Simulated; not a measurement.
# ZnO4C4H4, PBE: a self-consistent calculation at fixed positions

Program: an electronic-structure code (development build), plane waves with its own PAW datasets. The cell is strained, with displaced atoms. It was generated, and needn't be a real material.

## Input

Lengths are in Å, energies in eV and positions fractional. Keys for the starting density, mixing and convergence are left out.

```yaml
crystal:
  lattice:
    - [3.814638, 2.999929, 0.008984]
    - [3.812527, -2.997253, -0.024242]
    - [2.008103, -0.032221, -5.899175]
  atoms:
    - { symbol: Zn, position: [0.996029, 0.00256, 0.004253] }
    - { symbol: O, position: [0.804718, 0.197719, 0.750772] }
    - { symbol: O, position: [0.803899, 0.19358, 0.248092] }
    - { symbol: C, position: [0.389986, 0.411088, 0.589531] }
    - { symbol: C, position: [0.576801, 0.605867, 0.415278] }
    - { symbol: H, position: [0.226496, 0.531542, 0.673627] }
    - { symbol: H, position: [0.458675, 0.777678, 0.330484] }
    - { symbol: H, position: [0.306246, 0.299995, 0.501389] }
    - { symbol: H, position: [0.698224, 0.702849, 0.495907] }
    - { symbol: C, position: [0.553166, 0.188618, 0.758181] }
    - { symbol: C, position: [0.801615, 0.449792, 0.237939] }
    - { symbol: O, position: [0.403858, 0.018075, 0.910105] }
    - { symbol: O, position: [0.981141, 0.592033, 0.096308] }
kpoints:
  mp_grid: { grid: [4, 4, 3], shift: [0.5, 0.0, 0.0] }
magnetization:
  spin_polarized: false
scf:
  occupations: { method: fermi_dirac }
  lower_state_search: "off"
hamiltonian:
  pseudopotentials: { kind: paw }
  xc: pbe
basis:
  ecutwfc: 420
```

## Result

- Free energy: -6655.3889 eV per cell, -511.9530 eV per atom (its zero depends on the PAW datasets)
- Energy extrapolated to zero smearing: -6655.3889 eV per cell
- Valence electrons: 56
- k-points at the start of the run: 24
- Spin: not polarised

Electrons near each atom are the smooth valence density's integral over a sphere (radii in Å: Zn 1.40, O 0.95, C 1.06, H 0.66). The spheres may overlap, only waves up to 11 Å⁻¹ are summed, and the values aren't ionic charges.

| Atom | Electrons |
|---|---|
| Zn 1 | 11.92 |
| O 2 | 6.04 |
| O 3 | 6.05 |
| C 4 | 4.86 |
| C 5 | 4.76 |
| H 6 | 1.01 |
| H 7 | 1.00 |
| H 8 | 0.91 |
| H 9 | 0.85 |
| C 10 | 5.70 |
| C 11 | 5.70 |
| O 12 | 5.96 |
| O 13 | 5.98 |

Long-wave Fourier components of the smooth valence density, as its integral over the cell times exp(-iG·r), in electrons:

| h k l | d, Å | Re | Im |
|---|---|---|---|
| 0 0 1 | 5.895 | 11.9 | -0.38 |
| 1 0 0 | 4.622 | 6.05 | 10.1 |
| 0 1 0 | 4.602 | 6.27 | -10.3 |
| 0 1 1 | 4.079 | 21.2 | 8.17 |
| 1 0 1 | 4.050 | 21.1 | -8.49 |
| 1 1 1 | 3.648 | -5.08 | -0.49 |
| 1 1 0 | 3.608 | 10.9 | 0.07 |
| 1 0 -1 | 3.329 | 8.57 | 6.43 |
| 0 1 -1 | 3.299 | 8.41 | -5.78 |
| 1 -1 0 | 2.998 | -2.32 | -1.00 |
| 0 0 2 | 2.947 | 1.67 | -0.78 |
| 0 1 2 | 2.767 | 4.92 | 18.3 |
| 1 1 2 | 2.763 | 4.28 | -0.35 |
| 1 0 2 | 2.745 | 4.81 | -19.1 |

This state isn't known to be the ground state.
